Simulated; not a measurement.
# Cu2, PBE: a self-consistent calculation at fixed positions

Program: an electronic-structure code (development build), plane waves with its own PAW datasets. The cell is a known structure type with other elements put in, then strained and with its atoms displaced. It was generated, and needn't be a real material.

## Input

Lengths are in Å, energies in eV and positions fractional. Keys for the starting density, mixing and convergence are left out.

```yaml
crystal:
  lattice:
    - [2.61926, -0.045777, 0.089096]
    - [-1.349274, 2.22424, -0.051258]
    - [0.165713, -0.01441, 4.855925]
  atoms:
    - { symbol: Cu, position: [0.302877, 0.654965, 0.245251] }
    - { symbol: Cu, position: [0.702324, 0.302063, 0.775472] }
kpoints:
  mp_grid: { grid: [8, 8, 4], shift: [0.5, 0.0, 0.0] }
magnetization:
  spin_polarized: false
scf:
  occupations: { method: fermi_dirac }
  lower_state_search: "off"
hamiltonian:
  pseudopotentials: { kind: paw }
  xc: pbe
basis:
  ecutwfc: 420
```

## Result

- Free energy: -13250.0154 eV per cell, -6625.0077 eV per atom (its zero depends on the PAW datasets)
- Energy extrapolated to zero smearing: -13250.0036 eV per cell
- Valence electrons: 38
- k-points at the start of the run: 128
- Spin: not polarised

Electrons near each atom are the smooth valence density's integral over a sphere (radii in Å: Cu 1.40). The spheres may overlap, only waves up to 11 Å⁻¹ are summed, and the values aren't ionic charges.

| Atom | Electrons |
|---|---|
| Cu 1 | 18.49 |
| Cu 2 | 18.49 |

Long-wave Fourier components of the smooth valence density, as its integral over the cell times exp(-iG·r), in electrons:

| h k l | d, Å | Re | Im |
|---|---|---|---|
| 0 0 1 | 4.847 | 3.22 | -0.21 |
| 0 0 2 | 2.424 | -25.3 | 3.31 |
| 1 -1 0 | 2.283 | -17.6 | 2.68 |
| 1 0 0 | 2.213 | -7.59 | 0.12 |
| 0 1 0 | 2.200 | -10.8 | -1.46 |
| 1 -1 1 | 2.116 | 14.6 | -3.21 |
| 1 0 1 | 2.057 | -22.6 | 1.84 |
| 1 -1 -1 | 2.018 | -17.5 | 1.51 |
| 0 1 -1 | 2.007 | -20.8 | -4.23 |
| 0 1 1 | 2.000 | 19.2 | 1.35 |
| 1 0 -1 | 1.972 | 20.6 | 1.00 |
| 1 -1 2 | 1.715 | 15.9 | -4.60 |
| 1 0 2 | 1.681 | 2.42 | -0.36 |
| 0 1 -2 | 1.633 | 4.92 | 1.34 |

This state isn't known to be the ground state.
